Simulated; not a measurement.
# Fe2Yb2Sb2, PBE: a self-consistent calculation at fixed positions

Program: an electronic-structure code (development build), plane waves with its own PAW datasets. The cell is a known structure type with other elements put in, at an estimated volume. It was generated, and needn't be a real material.

## Input

Lengths are in Å, energies in eV and positions fractional. Keys for the starting density, mixing and convergence are left out.

```yaml
crystal:
  lattice:
    - [0.0, 4.17708898, 0.0]
    - [5.67448594, -2.088545, 0.0]
    - [-1.29274682, 2.088545, -5.69390483]
  atoms:
    - { symbol: Fe, position: [0.19929, 0.80653, 0.40795], spin: 4.0 }
    - { symbol: Fe, position: [0.80071, 0.19347, 0.59205], spin: 4.0 }
    - { symbol: Yb, position: [0.4405, 0.65864, 0.77764], spin: 1.0 }
    - { symbol: Yb, position: [0.5595, 0.34136, 0.22236], spin: 1.0 }
    - { symbol: Sb, position: [0.15497, 0.11527, 0.80533] }
    - { symbol: Sb, position: [0.84503, 0.88473, 0.19467] }
kpoints:
  mp_grid: { grid: [5, 3, 3], shift: [0.5, 0.0, 0.0] }
magnetization:
  spin_polarized: true
scf:
  occupations: { method: fermi_dirac, width: 0.1042 }
hamiltonian:
  pseudopotentials: { kind: paw }
  xc: pbe
basis:
  ecutwfc: 420
```

## Result

- Free energy: -49520.9616 eV per cell, -8253.4936 eV per atom (its zero depends on the PAW datasets)
- Energy extrapolated to zero smearing: -49520.7653 eV per cell
- Valence electrons: 110
- k-points at the start of the run: 23
- Spin: collinear
- Total spin moment of the cell: about 4.5 μB

Electrons near each atom are the smooth valence density's integral over a sphere (radii in Å: Fe 1.40, Yb 1.40, Sb 1.40). The spheres may overlap, only waves up to 11 Å⁻¹ are summed, and the values aren't ionic charges. The spin moments are the program's own, from other spheres that don't overlap.

| Atom | Electrons | Spin moment, μB |
|---|---|---|
| Fe 1 | 15.55 | 2.26 |
| Fe 2 | 15.55 | 2.26 |
| Yb 3 | 22.00 | 0.06 |
| Yb 4 | 22.00 | 0.06 |
| Sb 5 | 13.39 | -0.02 |
| Sb 6 | 13.39 | -0.02 |

Long-wave Fourier components of the smooth valence density, as its integral over the cell times exp(-iG·r), in electrons:

| h k l | d, Å | Re | Im |
|---|---|---|---|
| 0 0 1 | 5.694 | -8.31 | 0.00 |
| 0 1 0 | 5.534 | 5.92 | 0.00 |
| 0 1 -1 | 4.497 | -1.43 | 0.00 |
| 1 0 0 | 3.788 | -14.5 | 0.00 |
| 1 -1 1 | 3.788 | -14.5 | 0.00 |
| 1 0 1 | 3.611 | 7.25 | 0.00 |
| 1 -1 0 | 3.611 | 7.25 | 0.00 |
| 0 1 1 | 3.591 | -9.82 | 0.00 |
| 0 0 2 | 2.847 | -34.1 | 0.00 |
| 1 0 -1 | 2.836 | -20.8 | 0.00 |
| 1 -1 2 | 2.836 | -20.8 | 0.00 |
| 0 1 -2 | 2.796 | 30.1 | 0.00 |
| 1 1 0 | 2.796 | 45.2 | 0.00 |
| 1 -2 1 | 2.796 | 45.2 | 0.00 |

This state isn't known to be the ground state.
